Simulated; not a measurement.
# Zn4Na4S6, a composed functional: a self-consistent calculation at fixed positions

Program: an electronic-structure code (development build), plane waves with its own PAW datasets. The cell is a known structure type with other elements put in, at an estimated volume. It was generated, and needn't be a real material.

## Input

Lengths are in Å, energies in eV and positions fractional. Keys for the starting density, mixing and convergence are left out.

```yaml
crystal:
  lattice:
    - [6.530077, 0.0, 0.0]
    - [0.0, 6.678182, 0.0]
    - [-3.055077, 0.0, 5.856267]
  atoms:
    - { symbol: Zn, position: [0.335, 0.122, 0.073] }
    - { symbol: Zn, position: [0.665, 0.622, 0.427] }
    - { symbol: Zn, position: [0.665, 0.878, 0.927] }
    - { symbol: Zn, position: [0.335, 0.378, 0.573] }
    - { symbol: Na, position: [0.152, 0.846, 0.411] }
    - { symbol: Na, position: [0.848, 0.346, 0.089] }
    - { symbol: Na, position: [0.848, 0.154, 0.589] }
    - { symbol: Na, position: [0.152, 0.654, 0.911] }
    - { symbol: S, position: [0.372, 0.425, 0.247] }
    - { symbol: S, position: [0.628, 0.925, 0.253] }
    - { symbol: S, position: [0.628, 0.575, 0.753] }
    - { symbol: S, position: [0.372, 0.075, 0.747] }
    - { symbol: S, position: [0.0, 0.0, 0.0] }
    - { symbol: S, position: [0.0, 0.5, 0.5] }
kpoints:
  mp_grid: { grid: [3, 3, 3], shift: [0.0, 0.5, 0.5] }
magnetization:
  spin_polarized: false
scf:
  occupations: { method: fermi_dirac, width: 0.0538 }
  lower_state_search: "off"
hamiltonian:
  pseudopotentials: { kind: paw }
  xc: { exchange: rpbe, correlation: pbe }
basis:
  ecutwfc: 420
```

## Result

- Free energy: -24697.1756 eV per cell, -1764.0840 eV per atom (its zero depends on the PAW datasets)
- Energy extrapolated to zero smearing: -24697.1756 eV per cell
- Valence electrons: 120
- k-points at the start of the run: 10
- Spin: not polarised

Electrons near each atom are the smooth valence density's integral over a sphere (radii in Å: Zn 1.40, Na 1.40, S 1.32). The spheres may overlap, only waves up to 11 Å⁻¹ are summed, and the values aren't ionic charges.

| Atom | Electrons |
|---|---|
| Zn 1 | 11.88 |
| Zn 2 | 11.88 |
| Zn 3 | 11.88 |
| Zn 4 | 11.88 |
| Na 5 | 8.39 |
| Na 6 | 8.39 |
| Na 7 | 8.39 |
| Na 8 | 8.39 |
| S 9 | 5.61 |
| S 10 | 5.61 |
| S 11 | 5.61 |
| S 12 | 5.61 |
| S 13 | 5.66 |
| S 14 | 5.66 |

Long-wave Fourier components of the smooth valence density, as its integral over the cell times exp(-iG·r), in electrons:

| h k l | d, Å | Re | Im |
|---|---|---|---|
| 1 0 0 | 5.790 | -6.79 | 0.00 |
| 0 1 1 | 4.403 | 19.3 | 0.00 |
| 0 1 -1 | 4.403 | 19.3 | 0.00 |
| 1 1 0 | 4.375 | -8.80 | 0.00 |
| 1 -1 0 | 4.375 | 8.80 | 0.00 |
| 1 1 -1 | 4.298 | -5.18 | 0.00 |
| 1 -1 -1 | 4.298 | -5.18 | 0.00 |
| 0 2 0 | 3.339 | 5.51 | 0.00 |
| 1 0 -2 | 3.299 | 15.4 | 0.00 |
| 1 1 1 | 3.033 | -21.6 | 0.00 |
| 1 -1 1 | 3.033 | -21.6 | 0.00 |
| 1 1 -2 | 2.958 | 1.05 | 0.00 |
| 1 -1 -2 | 2.958 | -1.05 | 0.00 |
| 2 1 -1 | 2.932 | 6.66 | 0.00 |

This state isn't known to be the ground state.
